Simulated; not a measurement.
# K4P4Na2In2, r2SCAN: a self-consistent calculation at fixed positions

Program: an electronic-structure code (development build), plane waves with its own PAW datasets. The cell is a slab in vacuum. It was generated, and needn't be a real material.

## Input

Lengths are in Å, energies in eV and positions fractional. Keys for the starting density, mixing and convergence are left out.

```yaml
crystal:
  lattice:
    - [6.552489, 0.0, 0.0]
    - [-0.037527, 6.592795, 0.0]
    - [0.0, 0.0, 23.43534537]
  atoms:
    - { symbol: K, position: [0.541479, 0.63918, 0.50983177] }
    - { symbol: K, position: [0.039315, 0.711392, 0.41241611] }
    - { symbol: K, position: [0.538754, 0.191817, 0.41763144] }
    - { symbol: K, position: [0.020004, 0.21334, 0.51937591] }
    - { symbol: P, position: [0.573923, 0.657818, 0.3758461] }
    - { symbol: P, position: [0.055099, 0.77676, 0.56640141] }
    - { symbol: P, position: [0.60353, 0.16304, 0.56427552] }
    - { symbol: P, position: [0.052798, 0.212627, 0.36270001] }
    - { symbol: Na, position: [0.780834, 0.44061, 0.60539675] }
    - { symbol: Na, position: [0.273094, 0.469517, 0.62992709] }
    - { symbol: In, position: [0.317231, 0.946196, 0.63729999] }
    - { symbol: In, position: [0.801846, 0.984477, 0.62735578] }
kpoints:
  mp_grid: { grid: [3, 3, 1], shift: [0.5, 0.0, 0.0] }
magnetization:
  spin_polarized: false
scf:
  occupations: { method: gaussian, width: 0.012 }
  lower_state_search: "off"
hamiltonian:
  pseudopotentials: { kind: paw }
  xc: r2scan
efield:
  axis: 3
  dipole_correction: true
basis:
  ecutwfc: 500
```

## Result

- Free energy: -23403.6540 eV per cell, -1950.3045 eV per atom (its zero depends on the PAW datasets)
- Energy extrapolated to zero smearing: -23403.6528 eV per cell
- Valence electrons: 100
- k-points at the start of the run: 5
- Spin: not polarised

Electrons near each atom are the smooth valence density's integral over a sphere (radii in Å: K 1.40, P 1.39, Na 1.40, In 1.40). The spheres may overlap, only waves up to 11 Å⁻¹ are summed, and the values aren't ionic charges.

| Atom | Electrons |
|---|---|
| K 1 | 7.85 |
| K 2 | 7.82 |
| K 3 | 7.82 |
| K 4 | 7.89 |
| P 5 | 3.95 |
| P 6 | 4.41 |
| P 7 | 4.61 |
| P 8 | 3.87 |
| Na 9 | 8.46 |
| Na 10 | 8.22 |
| In 11 | 11.37 |
| In 12 | 11.57 |

Long-wave Fourier components of the smooth valence density, as its integral over the cell times exp(-iG·r), in electrons:

| h k l | d, Å | Re | Im |
|---|---|---|---|
| 0 0 1 | 23.435 | -79.1 | 20.2 |
| 0 0 2 | 11.718 | 29.8 | -27.6 |
| 0 0 3 | 7.812 | 17.6 | 18.5 |
| 0 1 0 | 6.593 | 5.91 | -0.92 |
| 1 0 0 | 6.552 | 0.37 | 3.01 |
| 0 1 1 | 6.346 | -3.34 | 8.67 |
| 0 1 -1 | 6.346 | -1.94 | -6.14 |
| 1 0 1 | 6.310 | 0.51 | -4.68 |
| 1 0 -1 | 6.310 | -1.35 | -3.44 |
| 0 0 4 | 5.859 | -38.8 | -0.69 |
| 0 1 2 | 5.746 | -4.45 | -10.5 |
| 0 1 -2 | 5.746 | -3.93 | 6.58 |
| 1 0 2 | 5.719 | 0.93 | 5.28 |
| 1 0 -2 | 5.719 | -0.07 | 6.14 |

This state isn't known to be the ground state.
